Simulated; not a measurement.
# Dy4As4Se4, PBE: a self-consistent calculation at fixed positions

Program: an electronic-structure code (development build), plane waves with its own PAW datasets. The cell is a known structure type with other elements put in, then strained and with its atoms displaced. It was generated, and needn't be a real material.

## Input

Lengths are in Å, energies in eV and positions fractional. Keys for the starting density, mixing and convergence are left out.

```yaml
crystal:
  lattice:
    - [7.505304, 0.219185, -0.067926]
    - [0.117695, 3.825777, -0.097256]
    - [-0.089076, -0.237517, 9.779554]
  atoms:
    - { symbol: Dy, position: [0.231487, 0.258197, 0.339503] }
    - { symbol: Dy, position: [0.240137, 0.669366, 0.824482] }
    - { symbol: Dy, position: [0.717494, 0.253431, 0.146659] }
    - { symbol: Dy, position: [0.771867, 0.78475, 0.6871] }
    - { symbol: As, position: [0.089879, 0.159433, 0.028418] }
    - { symbol: As, position: [0.435506, 0.755628, 0.524088] }
    - { symbol: As, position: [0.616984, 0.239467, 0.471744] }
    - { symbol: As, position: [0.88209, 0.79495, 0.972482] }
    - { symbol: Se, position: [0.10263, 0.24065, 0.640042] }
    - { symbol: Se, position: [0.413338, 0.733928, 0.129023] }
    - { symbol: Se, position: [0.568018, 0.326115, 0.850936] }
    - { symbol: Se, position: [0.917598, 0.791571, 0.35081] }
kpoints:
  mp_grid: { grid: [3, 5, 2], shift: [0.5, 0.5, 0.0] }
magnetization:
  spin_polarized: false
scf:
  occupations: { method: fermi_dirac }
  lower_state_search: "off"
hamiltonian:
  pseudopotentials: { kind: paw }
  xc: pbe
basis:
  ecutwfc: 420
```

## Result

- Free energy: -83721.2642 eV per cell, -6976.7720 eV per atom (its zero depends on the PAW datasets)
- Energy extrapolated to zero smearing: -83719.7415 eV per cell
- Valence electrons: 204
- k-points at the start of the run: 16
- Spin: not polarised

Electrons near each atom are the smooth valence density's integral over a sphere (radii in Å: Dy 1.40, As 1.40, Se 1.40). The spheres may overlap, only waves up to 11 Å⁻¹ are summed, and the values aren't ionic charges.

| Atom | Electrons |
|---|---|
| Dy 1 | 17.83 |
| Dy 2 | 17.96 |
| Dy 3 | 17.91 |
| Dy 4 | 17.86 |
| As 5 | 14.21 |
| As 6 | 14.18 |
| As 7 | 14.14 |
| As 8 | 14.35 |
| Se 9 | 15.09 |
| Se 10 | 15.00 |
| Se 11 | 15.07 |
| Se 12 | 14.96 |

Long-wave Fourier components of the smooth valence density, as its integral over the cell times exp(-iG·r), in electrons:

| h k l | d, Å | Re | Im |
|---|---|---|---|
| 0 0 1 | 9.769 | 3.38 | 3.52 |
| 1 0 0 | 7.494 | -0.47 | 2.27 |
| 1 0 -1 | 5.992 | 7.73 | 2.00 |
| 1 0 1 | 5.901 | 8.35 | 3.93 |
| 0 0 2 | 4.885 | 3.66 | 0.04 |
| 1 0 -2 | 4.122 | -20.5 | -0.08 |
| 1 0 2 | 4.063 | 12.0 | 7.66 |
| 0 1 0 | 3.817 | 2.55 | 0.18 |
| 2 0 0 | 3.747 | -17.2 | -8.60 |
| 0 1 -1 | 3.616 | 15.5 | 11.9 |
| 2 0 -1 | 3.517 | -18.3 | 6.13 |
| 0 1 1 | 3.498 | -20.3 | -5.39 |
| 1 1 0 | 3.486 | 11.4 | 10.7 |
| 2 0 1 | 3.480 | 14.5 | 0.37 |

This state isn't known to be the ground state.
